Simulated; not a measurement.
# SC2NH3, LDA: a self-consistent calculation at fixed positions

Program: an electronic-structure code (development build), plane waves with its own PAW datasets. The system is an isolated atom, molecule or cluster in a periodic box.

## Input

Lengths are in Å, energies in eV and positions fractional. Keys for the starting density, mixing and convergence are left out.

```yaml
crystal:
  lattice:
    - [12.077856, 0.0, 0.0]
    - [0.0, 12.067512, 0.0]
    - [0.0, 0.0, 11.413654]
  atoms:
    - { symbol: S, position: [0.36574876, 0.554338676, 0.612966979] }
    - { symbol: C, position: [0.427480432, 0.442299198, 0.529524711] }
    - { symbol: C, position: [0.514804583, 0.459085881, 0.456711114] }
    - { symbol: "N", position: [0.601179052, 0.490333762, 0.397492027] }
    - { symbol: H, position: [0.452840369, 0.633937733, 0.593012319] }
    - { symbol: H, position: [0.392411831, 0.366062267, 0.523059859] }
    - { symbol: H, position: [0.63425124, 0.552599664, 0.387033021] }
kpoints:
  mp_grid: { grid: [1, 1, 1], shift: [0.0, 0.0, 0.0] }
magnetization:
  spin_polarized: false
scf:
  occupations: { method: fermi_dirac }
  lower_state_search: "off"
hamiltonian:
  pseudopotentials: { kind: paw }
  xc: lda
basis:
  ecutwfc: 420
```

## Result

- Free energy: -1771.3463 eV per cell, -253.0495 eV per atom (its zero depends on the PAW datasets)
- Energy extrapolated to zero smearing: -1771.3408 eV per cell
- Valence electrons: 22
- k-points at the start of the run: 1
- Spin: not polarised

Electrons near each atom are the smooth valence density's integral over a sphere (radii in Å: S 1.32, C 1.06, N 1.02, H 0.66). The spheres may overlap, only waves up to 11 Å⁻¹ are summed, and the values aren't ionic charges.

| Atom | Electrons |
|---|---|
| S 1 | 5.48 |
| C 2 | 4.52 |
| C 3 | 4.50 |
| N 4 | 5.46 |
| H 5 | 0.65 |
| H 6 | 0.93 |
| H 7 | 1.26 |

Long-wave Fourier components of the smooth valence density, as its integral over the cell times exp(-iG·r), in electrons:

| h k l | d, Å | Re | Im |
|---|---|---|---|
| 1 0 0 | 12.078 | -17.3 | -2.90 |
| 0 1 0 | 12.068 | -19.9 | -0.51 |
| 0 0 1 | 11.414 | -18.0 | 0.50 |
| 1 1 0 | 8.537 | 16.3 | 3.06 |
| 1 -1 0 | 8.537 | 14.9 | 1.23 |
| 1 0 1 | 8.296 | 19.7 | 2.49 |
| 1 0 -1 | 8.296 | 9.06 | 2.22 |
| 0 1 1 | 8.292 | 14.8 | 0.97 |
| 0 1 -1 | 8.292 | 17.7 | 1.00 |
| 1 1 1 | 6.836 | -17.2 | -2.66 |
| 1 1 -1 | 6.836 | -9.45 | -3.19 |
| 1 -1 1 | 6.836 | -18.5 | -1.75 |
| 1 -1 -1 | 6.836 | -6.75 | 0.69 |
| 2 0 0 | 6.039 | 7.05 | 3.11 |

This state isn't known to be the ground state.
